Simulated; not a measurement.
# P2Pd2Sr, PBE: a self-consistent calculation at fixed positions

Program: an electronic-structure code (development build), plane waves with its own PAW datasets. The cell matches entry 1538576 of the Crystallography Open Database, at 1.019 times its volume per atom.

## Input

Lengths are in Å, energies in eV and positions fractional. Keys for the starting density, mixing and convergence are left out.

```yaml
crystal:
  lattice:
    - [0.0, 4.26799, 0.0]
    - [4.26799, 0.0, 0.0]
    - [2.133995, 2.133995, -4.890426]
  atoms:
    - { symbol: P, position: [0.386, 0.386, 0.228] }
    - { symbol: P, position: [0.614, 0.614, 0.772] }
    - { symbol: Pd, position: [0.75, 0.25, 0.5] }
    - { symbol: Pd, position: [0.25, 0.75, 0.5] }
    - { symbol: Sr, position: [0.0, 0.0, 0.0] }
kpoints:
  mp_grid: { grid: [5, 5, 4], shift: [0.5, 0.5, 0.5] }
magnetization:
  spin_polarized: false
scf:
  occupations: { method: fermi_dirac, width: 0.0187 }
  lower_state_search: "off"
hamiltonian:
  pseudopotentials: { kind: paw }
  xc: pbe
basis:
  ecutwfc: 420
```

## Result

- Free energy: -19005.4649 eV per cell, -3801.0930 eV per atom (its zero depends on the PAW datasets)
- Energy extrapolated to zero smearing: -19005.4629 eV per cell
- Valence electrons: 56
- k-points at the start of the run: 30
- Spin: not polarised

Electrons near each atom are the smooth valence density's integral over a sphere (radii in Å: P 1.39, Pd 1.40, Sr 1.40). The spheres may overlap, only waves up to 11 Å⁻¹ are summed, and the values aren't ionic charges.

| Atom | Electrons |
|---|---|
| P 1 | 4.77 |
| P 2 | 4.77 |
| Pd 3 | 17.42 |
| Pd 4 | 17.42 |
| Sr 5 | 8.13 |

Long-wave Fourier components of the smooth valence density, as its integral over the cell times exp(-iG·r), in electrons:

| h k l | d, Å | Re | Im |
|---|---|---|---|
| 0 0 1 | 4.890 | -22.2 | 0.00 |
| 0 1 0 | 3.912 | 1.94 | 0.00 |
| 0 1 1 | 3.912 | 1.94 | 0.00 |
| 1 0 0 | 3.912 | 1.94 | 0.00 |
| 1 0 1 | 3.912 | 1.94 | 0.00 |
| 1 1 1 | 3.018 | -15.3 | 0.00 |
| 1 -1 0 | 3.018 | -15.3 | 0.00 |
| 0 1 2 | 2.591 | 5.05 | 0.00 |
| 0 1 -1 | 2.591 | 5.05 | 0.00 |
| 1 0 2 | 2.591 | 5.05 | 0.00 |
| 1 0 -1 | 2.591 | 5.05 | 0.00 |
| 1 1 0 | 2.568 | 24.3 | 0.00 |
| 1 1 2 | 2.568 | 24.3 | 0.00 |
| 1 -1 1 | 2.568 | 24.3 | 0.00 |

This state isn't known to be the ground state.
